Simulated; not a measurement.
# Si2Ru3Er, PBE +U with spin-orbit coupling: a self-consistent calculation at fixed positions

Program: an electronic-structure code (development build), plane waves with its own PAW datasets. The cell is a known structure type with other elements put in, at an estimated volume. It was generated, and needn't be a real material.

## Input

Lengths are in Å, energies in eV and positions fractional. Keys for the starting density, mixing and convergence are left out.

```yaml
crystal:
  lattice:
    - [2.906842, 5.034798, 0.0]
    - [-2.906842, 5.034798, 0.0]
    - [0.0, 0.0, 3.20832]
  atoms:
    - { symbol: Si, position: [0.3333, 0.3334, 0.0] }
    - { symbol: Si, position: [0.6666, 0.6667, 0.0] }
    - { symbol: Ru, position: [0.5, 0.5, 0.5] }
    - { symbol: Ru, position: [0.5, 0.0, 0.5] }
    - { symbol: Ru, position: [0.0, 0.5, 0.5] }
    - { symbol: Er, position: [0.0, 0.0, 0.0] }
kpoints:
  mp_grid: { grid: [4, 4, 6], shift: [0.0, 0.0, 0.0] }
magnetization:
  noncollinear: true
  spin_orbit: true
scf:
  occupations: { method: fermi_dirac }
hamiltonian:
  pseudopotentials: { kind: paw_fr }
  xc: pbe
  hubbard:
    projectors: all-electron-ortho-atomic
    sites: [{ species: Ru, l: d, u_eff: 7.96 }]
basis:
  ecutwfc: 420
```

## Result

- Free energy: -30996.6068 eV per cell, -5166.1011 eV per atom (its zero depends on the PAW datasets)
- Energy extrapolated to zero smearing: -30996.3492 eV per cell
- Valence electrons: 78
- k-points at the start of the run: 28
- Spin: spinor wavefunctions, with every site's spin moment under 0.01 μB

Electrons near each atom are the smooth valence density's integral over a sphere (radii in Å: Si 1.40, Ru 1.40, Er 1.40). The spheres may overlap, only waves up to 11 Å⁻¹ are summed, and the values aren't ionic charges.

| Atom | Electrons |
|---|---|
| Si 1 | 4.37 |
| Si 2 | 4.37 |
| Ru 3 | 15.73 |
| Ru 4 | 15.73 |
| Ru 5 | 15.73 |
| Er 6 | 19.82 |

Eigenvalues of the Hubbard occupation matrices (spin and orbital together):

- Ru 3 4d: 0.56 0.56 0.75 0.75 0.81 0.81 0.90 0.90 0.92 0.92
- Ru 4 4d: 0.56 0.56 0.75 0.75 0.81 0.81 0.90 0.90 0.92 0.92
- Ru 5 4d: 0.56 0.56 0.75 0.75 0.81 0.81 0.90 0.90 0.92 0.92

Long-wave Fourier components of the smooth valence density, as the integral over the cell of the density times exp(-iG·r), in electrons:

| h k l | d, Å | Re | Im |
|---|---|---|---|
| 1 0 0 | 5.035 | 2.53 | 0.00 |
| 0 1 0 | 5.035 | 2.53 | 0.00 |
| 1 1 0 | 5.035 | 2.53 | 0.00 |
| 0 0 1 | 3.208 | -13.6 | 0.00 |
| 1 -1 0 | 2.907 | 6.39 | 0.00 |
| 2 1 0 | 2.907 | 6.39 | 0.00 |
| 1 2 0 | 2.907 | 6.39 | 0.00 |
| 0 1 1 | 2.706 | 21.6 | 0.00 |
| 0 1 -1 | 2.706 | 21.6 | 0.00 |
| 1 0 1 | 2.706 | 21.6 | 0.00 |
| 1 0 -1 | 2.706 | 21.6 | 0.00 |
| 1 1 1 | 2.706 | 21.6 | 0.00 |
| 1 1 -1 | 2.706 | 21.6 | 0.00 |
| 2 0 0 | 2.517 | 36.4 | 0.00 |

This state isn't known to be the ground state. An open f shell has many self-consistent states, and a run often ends in a higher one.
